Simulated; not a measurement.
# CoF6Pt, r2SCAN +U: a self-consistent calculation at fixed positions

Program: an electronic-structure code (development build), plane waves with its own PAW datasets. The cell is a known structure type with other elements put in, then strained and with its atoms displaced. It was generated, and needn't be a real material.

## Input

Lengths are in Å, energies in eV and positions fractional. Keys for the starting density, mixing and convergence are left out.

```yaml
crystal:
  lattice:
    - [4.849248, 0.005719, -0.045421]
    - [-2.419671, 4.274688, 0.021483]
    - [-2.464985, 1.421678, 4.602164]
  atoms:
    - { symbol: Co, position: [0.502485, 0.518454, 0.494406] }
    - { symbol: F, position: [0.252174, 0.127178, 0.754353] }
    - { symbol: F, position: [0.885104, 0.367815, 0.758632] }
    - { symbol: F, position: [0.632006, 0.760599, 0.758427] }
    - { symbol: F, position: [0.76199, 0.888255, 0.246979] }
    - { symbol: F, position: [0.119659, 0.631609, 0.247283] }
    - { symbol: F, position: [0.36934, 0.238225, 0.246808] }
    - { symbol: Pt, position: [0.007911, 0.003885, 0.017277] }
kpoints:
  mp_grid: { grid: [5, 5, 4], shift: [0.0, 0.5, 0.0] }
magnetization:
  spin_polarized: true
scf:
  occupations: { method: fermi_dirac, width: 0.0145 }
hamiltonian:
  pseudopotentials: { kind: paw }
  xc: r2scan
  hubbard:
    projectors: all-electron-ortho-atomic
    sites: [{ species: Co, l: d, u: 4.85, j: 0.83 }]
basis:
  ecutwfc: 500
```

## Result

- Free energy: -22523.0700 eV per cell, -2815.3838 eV per atom (its zero depends on the PAW datasets)
- Energy extrapolated to zero smearing: -22523.0700 eV per cell
- Valence electrons: 77
- k-points at the start of the run: 51
- Spin: collinear
- Total spin moment of the cell: about 3.0 μB

Electrons near each atom are the smooth valence density's integral over a sphere (radii in Å: Co 1.39, F 0.96, Pt 1.40). The spheres may overlap, only waves up to 11 Å⁻¹ are summed, and the values aren't ionic charges. The spin moments are the program's own, from other spheres that don't overlap.

| Atom | Electrons | Spin moment, μB |
|---|---|---|
| Co 1 | 16.80 | 2.58 |
| F 2 | 6.77 | 0.02 |
| F 3 | 6.82 | 0.02 |
| F 4 | 6.80 | 0.02 |
| F 5 | 6.85 | 0.02 |
| F 6 | 6.85 | 0.03 |
| F 7 | 6.86 | 0.02 |
| Pt 8 | 18.25 | 0.03 |

Eigenvalues of the Hubbard occupation matrices (spin up; spin down):

- Co 1 3d: 0.98 0.99 1.00 1.00 1.00; 0.03 0.07 0.08 0.99 0.99

Long-wave Fourier components of the smooth valence density, as the integral over the cell of the density times exp(-iG·r), in electrons:

| h k l | d, Å | Re | Im |
|---|---|---|---|
| 0 0 1 | 4.579 | 0.59 | -1.93 |
| 0 1 0 | 4.085 | 0.79 | 0.84 |
| 1 -1 -1 | 4.047 | 0.54 | 0.15 |
| 1 0 0 | 4.018 | 0.23 | -0.55 |
| 0 1 1 | 3.630 | 30.3 | -3.11 |
| 1 0 -1 | 3.624 | 30.3 | 0.66 |
| 1 -1 0 | 3.567 | 29.8 | 1.19 |
| 1 -1 -2 | 2.683 | 17.3 | 2.13 |
| 0 1 -1 | 2.679 | 16.7 | -0.61 |
| 1 0 1 | 2.643 | 16.7 | -1.37 |
| 1 1 0 | 2.461 | 5.78 | -1.50 |
| 1 -2 -1 | 2.456 | 6.11 | 2.91 |
| 2 -1 -1 | 2.424 | 6.20 | 1.16 |
| 1 0 -2 | 2.320 | -3.12 | 2.36 |

This state isn't known to be the ground state.
